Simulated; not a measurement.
# F6CoSn, r2SCAN: a self-consistent calculation at fixed positions

Program: an electronic-structure code (development build), plane waves with its own PAW datasets. The cell matches entry 1537435 of the Crystallography Open Database, at 0.996 times its volume per atom.

## Input

Lengths are in Å, energies in eV and positions fractional. Keys for the starting density, mixing and convergence are left out.

```yaml
crystal:
  lattice:
    - [2.60160423, 1.50204077, 4.63738575]
    - [-2.60160423, 1.50204077, 4.63738575]
    - [0.0, -3.00407156, 4.63738575]
  atoms:
    - { symbol: F, position: [0.421, 0.809, 0.019] }
    - { symbol: F, position: [0.019, 0.421, 0.809] }
    - { symbol: F, position: [0.809, 0.019, 0.421] }
    - { symbol: F, position: [0.579, 0.191, 0.981] }
    - { symbol: F, position: [0.981, 0.579, 0.191] }
    - { symbol: F, position: [0.191, 0.981, 0.579] }
    - { symbol: Co, position: [0.5, 0.5, 0.5] }
    - { symbol: Sn, position: [0.0, 0.0, 0.0] }
kpoints:
  mp_grid: { grid: [4, 4, 4], shift: [0.0, 0.0, 0.0] }
magnetization:
  spin_polarized: true
scf:
  occupations: { method: cold, width: 0.0297 }
hamiltonian:
  pseudopotentials: { kind: paw }
  xc: r2scan
basis:
  ecutwfc: 500
```

## Result

- Free energy: -16029.5896 eV per cell, -2003.6987 eV per atom (its zero depends on the PAW datasets)
- Energy extrapolated to zero smearing: -16029.5896 eV per cell
- Valence electrons: 73
- k-points at the start of the run: 14
- Spin: collinear
- Total spin moment of the cell: about 3.0 μB

Electrons near each atom are the smooth valence density's integral over a sphere (radii in Å: F 0.96, Co 1.39, Sn 1.40). The spheres may overlap, only waves up to 11 Å⁻¹ are summed, and the values aren't ionic charges. The spin moments are the program's own, from other spheres that don't overlap.

| Atom | Electrons | Spin moment, μB |
|---|---|---|
| F 1 | 6.73 | 0.02 |
| F 2 | 6.73 | 0.02 |
| F 3 | 6.73 | 0.02 |
| F 4 | 6.73 | 0.02 |
| F 5 | 6.73 | 0.02 |
| F 6 | 6.73 | 0.02 |
| Co 7 | 15.32 | 2.77 |
| Sn 8 | 12.79 | 0.00 |

Long-wave Fourier components of the smooth valence density, as its integral over the cell times exp(-iG·r), in electrons:

| h k l | d, Å | Re | Im |
|---|---|---|---|
| 1 1 1 | 4.637 | -3.68 | 0.00 |
| 0 0 1 | 4.287 | 2.02 | 0.00 |
| 0 1 0 | 4.287 | 2.02 | 0.00 |
| 1 0 0 | 4.287 | 2.02 | 0.00 |
| 1 1 0 | 3.782 | 18.7 | 0.00 |
| 0 1 1 | 3.782 | 18.7 | 0.00 |
| 1 0 1 | 3.782 | 18.7 | 0.00 |
| 1 2 1 | 2.753 | 22.8 | 0.00 |
| 2 1 1 | 2.753 | 22.8 | 0.00 |
| 1 1 2 | 2.753 | 22.8 | 0.00 |
| 0 1 -1 | 2.602 | 5.16 | 0.00 |
| 1 0 -1 | 2.602 | 5.16 | 0.00 |
| 1 -1 0 | 2.602 | 5.16 | 0.00 |
| 2 2 1 | 2.368 | -8.96 | 0.00 |

This state isn't known to be the ground state.
